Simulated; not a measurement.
# Ca2Ga4S8, r2SCAN: a self-consistent calculation at fixed positions

Program: an electronic-structure code (development build), plane waves with its own PAW datasets. The cell is a known structure type with other elements put in, then strained and with its atoms displaced. It was generated, and needn't be a real material.

## Input

Lengths are in Å, energies in eV and positions fractional. Keys for the starting density, mixing and convergence are left out.

```yaml
crystal:
  lattice:
    - [0.072586, 5.149728, 5.070889]
    - [5.189138, 0.016229, 5.127247]
    - [5.230627, 5.247574, -0.02526]
  atoms:
    - { symbol: Ca, position: [0.995589, 0.997573, 0.00512] }
    - { symbol: Ca, position: [0.233115, 0.278342, 0.241636] }
    - { symbol: Ga, position: [0.631613, 0.61215, 0.638682] }
    - { symbol: Ga, position: [0.127972, 0.619847, 0.631736] }
    - { symbol: Ga, position: [0.630579, 0.611432, 0.131539] }
    - { symbol: Ga, position: [0.633882, 0.134558, 0.61289] }
    - { symbol: S, position: [0.390414, 0.386078, 0.391395] }
    - { symbol: S, position: [0.432942, 0.870567, 0.847572] }
    - { symbol: S, position: [0.402323, 0.390412, 0.817737] }
    - { symbol: S, position: [0.866573, 0.432653, 0.848621] }
    - { symbol: S, position: [0.831916, 0.380084, 0.393894] }
    - { symbol: S, position: [0.86271, 0.858896, 0.849768] }
    - { symbol: S, position: [0.391481, 0.829981, 0.375867] }
    - { symbol: S, position: [0.84752, 0.849715, 0.444363] }
kpoints:
  mp_grid: { grid: [3, 3, 3], shift: [0.5, 0.0, 0.5] }
magnetization:
  spin_polarized: false
scf:
  occupations: { method: gaussian, width: 0.0247 }
  lower_state_search: "off"
hamiltonian:
  pseudopotentials: { kind: paw }
  xc: r2scan
basis:
  ecutwfc: 500
```

## Result

- Free energy: -26063.8250 eV per cell, -1861.7018 eV per atom (its zero depends on the PAW datasets)
- Energy extrapolated to zero smearing: -26063.8250 eV per cell
- Valence electrons: 120
- k-points at the start of the run: 14
- Spin: not polarised

Electrons near each atom are the smooth valence density's integral over a sphere (radii in Å: Ca 1.40, Ga 1.40, S 1.32). The spheres may overlap, only waves up to 11 Å⁻¹ are summed, and the values aren't ionic charges.

| Atom | Electrons |
|---|---|
| Ca 1 | 8.66 |
| Ca 2 | 8.78 |
| Ga 3 | 12.22 |
| Ga 4 | 12.26 |
| Ga 5 | 12.12 |
| Ga 6 | 12.32 |
| S 7 | 5.54 |
| S 8 | 5.51 |
| S 9 | 5.55 |
| S 10 | 5.57 |
| S 11 | 5.61 |
| S 12 | 5.53 |
| S 13 | 5.44 |
| S 14 | 5.54 |

Long-wave Fourier components of the smooth valence density, as the integral over the cell of the density times exp(-iG·r), in electrons:

| h k l | d, Å | Re | Im |
|---|---|---|---|
| 0 0 1 | 6.019 | -12.8 | 13.1 |
| 1 1 1 | 5.980 | -12.8 | -12.8 |
| 0 1 0 | 5.956 | -15.3 | 10.2 |
| 1 0 0 | 5.869 | -10.7 | 13.8 |
| 1 0 1 | 5.189 | -0.76 | -1.17 |
| 0 1 1 | 5.173 | -1.10 | 1.08 |
| 1 1 0 | 5.111 | 0.79 | 0.93 |
| 1 1 2 | 3.704 | 14.7 | 1.99 |
| 0 1 -1 | 3.671 | 14.5 | 1.36 |
| 1 2 1 | 3.647 | 14.3 | 0.35 |
| 1 0 -1 | 3.624 | 14.7 | -1.21 |
| 1 -1 0 | 3.624 | 13.6 | -0.23 |
| 2 1 1 | 3.613 | 14.1 | 1.11 |
| 1 0 2 | 3.155 | 18.6 | 17.2 |

This state isn't known to be the ground state.
